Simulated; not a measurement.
# F2Y, PBE: a self-consistent calculation at fixed positions

Program: an electronic-structure code (development build), plane waves with its own PAW datasets. The system is an isolated atom, molecule or cluster in a periodic box.

## Input

Lengths are in Å, energies in eV and positions fractional. Keys for the starting density, mixing and convergence are left out.

```yaml
crystal:
  lattice:
    - [9.807622, 0.0, 0.0]
    - [0.0, 10.397205, 0.0]
    - [0.0, 0.0, 9.306207]
  atoms:
    - { symbol: F, position: [0.540670815, 0.38833663, 0.566137361] }
    - { symbol: "Y", position: [0.588318578, 0.578603462, 0.551318201] }
    - { symbol: F, position: [0.411681422, 0.61166337, 0.433862639] }
kpoints:
  mp_grid: { grid: [1, 1, 1], shift: [0.0, 0.0, 0.0] }
magnetization:
  spin_polarized: false
scf:
  occupations: { method: cold, width: 0.0205 }
  lower_state_search: "off"
hamiltonian:
  pseudopotentials: { kind: paw }
  xc: pbe
total_charge: -1
basis:
  ecutwfc: 420
```

## Result

- Free energy: -5469.2858 eV per cell, -1823.0953 eV per atom (its zero depends on the PAW datasets)
- Energy extrapolated to zero smearing: -5469.2858 eV per cell
- Valence electrons: 26
- k-points at the start of the run: 1
- Spin: not polarised

Electrons near each atom are the smooth valence density's integral over a sphere (radii in Å: F 0.96, Y 1.40). The spheres may overlap, only waves up to 11 Å⁻¹ are summed, and the values aren't ionic charges.

| Atom | Electrons |
|---|---|
| F 1 | 6.68 |
| Y 2 | 8.91 |
| F 3 | 6.67 |

Long-wave Fourier components of the smooth valence density, as its integral over the cell times exp(-iG·r), in electrons:

| h k l | d, Å | Re | Im |
|---|---|---|---|
| 0 1 0 | 10.397 | -19.7 | 4.95 |
| 1 0 0 | 9.808 | -21.3 | 3.42 |
| 0 0 1 | 9.306 | -22.2 | 3.15 |
| 1 1 0 | 7.134 | 17.5 | -5.90 |
| 1 -1 0 | 7.134 | 15.3 | 0.33 |
| 0 1 1 | 6.934 | 19.4 | -6.51 |
| 0 1 -1 | 6.934 | 14.9 | -1.58 |
| 1 0 1 | 6.751 | 14.9 | -5.50 |
| 1 0 -1 | 6.751 | 22.2 | 0.04 |
| 1 1 1 | 5.662 | -14.8 | 5.97 |
| 1 1 -1 | 5.662 | -16.2 | 3.92 |
| 1 -1 1 | 5.662 | -8.31 | 3.12 |
| 1 -1 -1 | 5.662 | -18.2 | -3.67 |
| 0 2 0 | 5.199 | 6.45 | -6.74 |

This state isn't known to be the ground state.
